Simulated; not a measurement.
# Sr2Ni2O4, r2SCAN +U: a self-consistent calculation at fixed positions

Program: an electronic-structure code (development build), plane waves with its own PAW datasets. The cell matches entry 2002309 of the Crystallography Open Database, at 1.026 times its volume per atom.

## Input

Lengths are in Å, energies in eV and positions fractional. Keys for the starting density, mixing and convergence are left out.

```yaml
crystal:
  lattice:
    - [1.80573053, 8.25059005, 0.0]
    - [1.80573053, -8.25059005, 0.0]
    - [0.0, 0.0, -3.94830217]
  atoms:
    - { symbol: Sr, position: [0.331, 0.669, 0.75], spin: 0.0 }
    - { symbol: Sr, position: [0.669, 0.331, 0.25], spin: 0.0 }
    - { symbol: Ni, position: [0.061, 0.939, 0.75], spin: 2.0 }
    - { symbol: Ni, position: [0.939, 0.061, 0.25], spin: -2.0 }
    - { symbol: O, position: [0.945, 0.055, 0.75], spin: 0.0 }
    - { symbol: O, position: [0.055, 0.945, 0.25], spin: 0.0 }
    - { symbol: O, position: [0.181, 0.819, 0.75], spin: 0.0 }
    - { symbol: O, position: [0.819, 0.181, 0.25], spin: 0.0 }
kpoints:
  mp_grid: { grid: [5, 5, 5], shift: [0.5, 0.5, 0.0] }
magnetization:
  spin_polarized: true
scf:
  occupations: { method: gaussian, width: 0.2577 }
hamiltonian:
  pseudopotentials: { kind: paw }
  xc: r2scan
  hubbard:
    projectors: all-electron-ortho-atomic
    sites: [{ species: Ni, l: d, u_eff: 2.11 }]
basis:
  ecutwfc: 500
```

## Result

- Free energy: -21079.4429 eV per cell, -2634.9304 eV per atom (its zero depends on the PAW datasets)
- Energy extrapolated to zero smearing: -21079.4429 eV per cell
- Valence electrons: 80
- k-points at the start of the run: 63 (the crystal's symmetry wasn't imposed)
- Spin: collinear, with every site's spin moment under 0.01 μB

Electrons near each atom are the smooth valence density's integral over a sphere (radii in Å: Sr 1.40, Ni 1.38, O 0.95). The spheres may overlap, only waves up to 11 Å⁻¹ are summed, and the values aren't ionic charges.

| Atom | Electrons |
|---|---|
| Sr 1 | 8.11 |
| Sr 2 | 8.11 |
| Ni 3 | 17.89 |
| Ni 4 | 17.89 |
| O 5 | 5.71 |
| O 6 | 5.71 |
| O 7 | 5.65 |
| O 8 | 5.65 |

Long-wave Fourier components of the smooth valence density, as its integral over the cell times exp(-iG·r), in electrons:

| h k l | d, Å | Re | Im |
|---|---|---|---|
| 1 -1 0 | 8.251 | 16.9 | 0.00 |
| 2 -2 0 | 4.125 | -4.29 | 0.00 |
| 1 -1 1 | 3.562 | 11.9 | 0.00 |
| 1 -1 -1 | 3.562 | -11.9 | 0.00 |
| 0 1 0 | 3.528 | 34.7 | 0.00 |
| 1 0 0 | 3.528 | 34.7 | 0.00 |
| 1 -2 0 | 3.019 | 16.1 | 0.00 |
| 2 -1 0 | 3.019 | 16.1 | 0.00 |
| 2 -2 1 | 2.852 | 16.8 | 0.00 |
| 2 -2 -1 | 2.852 | -16.8 | 0.00 |
| 3 -3 0 | 2.750 | -5.65 | 0.00 |
| 0 1 1 | 2.631 | -21.0 | 0.00 |
| 0 1 -1 | 2.631 | 21.0 | 0.00 |
| 1 0 1 | 2.631 | 21.0 | 0.00 |

This state isn't known to be the ground state.
